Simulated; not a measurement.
# PbCl3CsI3RhGe, PBE: a self-consistent calculation at fixed positions

Program: an electronic-structure code (development build), plane waves with its own PAW datasets. The cell is a stack of two films. It was generated, and needn't be a real material.

## Input

Lengths are in Å, energies in eV and positions fractional. Keys for the starting density, mixing and convergence are left out.

```yaml
crystal:
  lattice:
    - [5.533425, 0.104795, 0.127927]
    - [0.171627, 5.367491, -0.045419]
    - [0.264231, -0.097017, 11.772752]
  atoms:
    - { symbol: Pb, position: [0.576013, 0.321012, 0.122962] }
    - { symbol: Cl, position: [0.571993, 0.860493, 0.108395] }
    - { symbol: Cl, position: [0.502279, 0.36299, 0.33214] }
    - { symbol: Cl, position: [0.099404, 0.324805, 0.139704] }
    - { symbol: Cs, position: [0.060072, 0.788857, 0.337881] }
    - { symbol: I, position: [0.714219, 0.852546, 0.640963] }
    - { symbol: I, position: [0.273021, 0.894252, 0.871949] }
    - { symbol: I, position: [0.743293, 0.374577, 0.878305] }
    - { symbol: Rh, position: [0.257254, 0.345234, 0.638277] }
    - { symbol: Ge, position: [0.808353, 0.917648, 0.859564] }
kpoints:
  mp_grid: { grid: [3, 4, 2], shift: [0.5, 0.5, 0.5] }
magnetization:
  spin_polarized: false
scf:
  occupations: { method: fermi_dirac, width: 0.0201 }
  lower_state_search: "off"
hamiltonian:
  pseudopotentials: { kind: paw }
  xc: pbe
basis:
  ecutwfc: 420
```

## Result

- Free energy: -54053.5991 eV per cell, -5405.3599 eV per atom (its zero depends on the PAW datasets)
- Energy extrapolated to zero smearing: -54053.5830 eV per cell
- Valence electrons: 126
- k-points at the start of the run: 12
- Spin: not polarised

Electrons near each atom are the smooth valence density's integral over a sphere (radii in Å: Pb 1.40, Cl 1.28, Cs 1.40, I 1.40, Rh 1.40, Ge 1.40). The spheres may overlap, only waves up to 11 Å⁻¹ are summed, and the values aren't ionic charges.

| Atom | Electrons |
|---|---|
| Pb 1 | 12.05 |
| Cl 2 | 6.27 |
| Cl 3 | 6.25 |
| Cl 4 | 6.24 |
| Cs 5 | 6.68 |
| I 6 | 15.06 |
| I 7 | 15.13 |
| I 8 | 15.20 |
| Rh 9 | 15.65 |
| Ge 10 | 12.91 |

Long-wave Fourier components of the smooth valence density, as its integral over the cell times exp(-iG·r), in electrons:

| h k l | d, Å | Re | Im |
|---|---|---|---|
| 0 0 1 | 11.762 | 22.2 | 27.2 |
| 0 0 2 | 5.881 | -13.3 | 0.01 |
| 1 0 0 | 5.523 | -12.6 | 12.8 |
| 0 1 0 | 5.363 | 5.95 | -5.16 |
| 1 0 1 | 5.091 | -11.7 | 17.6 |
| 0 1 -1 | 4.913 | 16.0 | -18.5 |
| 1 0 -1 | 4.912 | 2.57 | 7.27 |
| 0 1 1 | 4.846 | -4.33 | 9.75 |
| 1 0 2 | 4.122 | -7.26 | 14.2 |
| 0 1 -2 | 3.999 | 14.2 | -12.5 |
| 1 1 0 | 3.950 | -3.18 | 13.3 |
| 1 0 -2 | 3.936 | 4.63 | -12.5 |
| 0 1 2 | 3.927 | -15.6 | 10.9 |
| 0 0 3 | 3.921 | -8.22 | 21.1 |

This state isn't known to be the ground state.
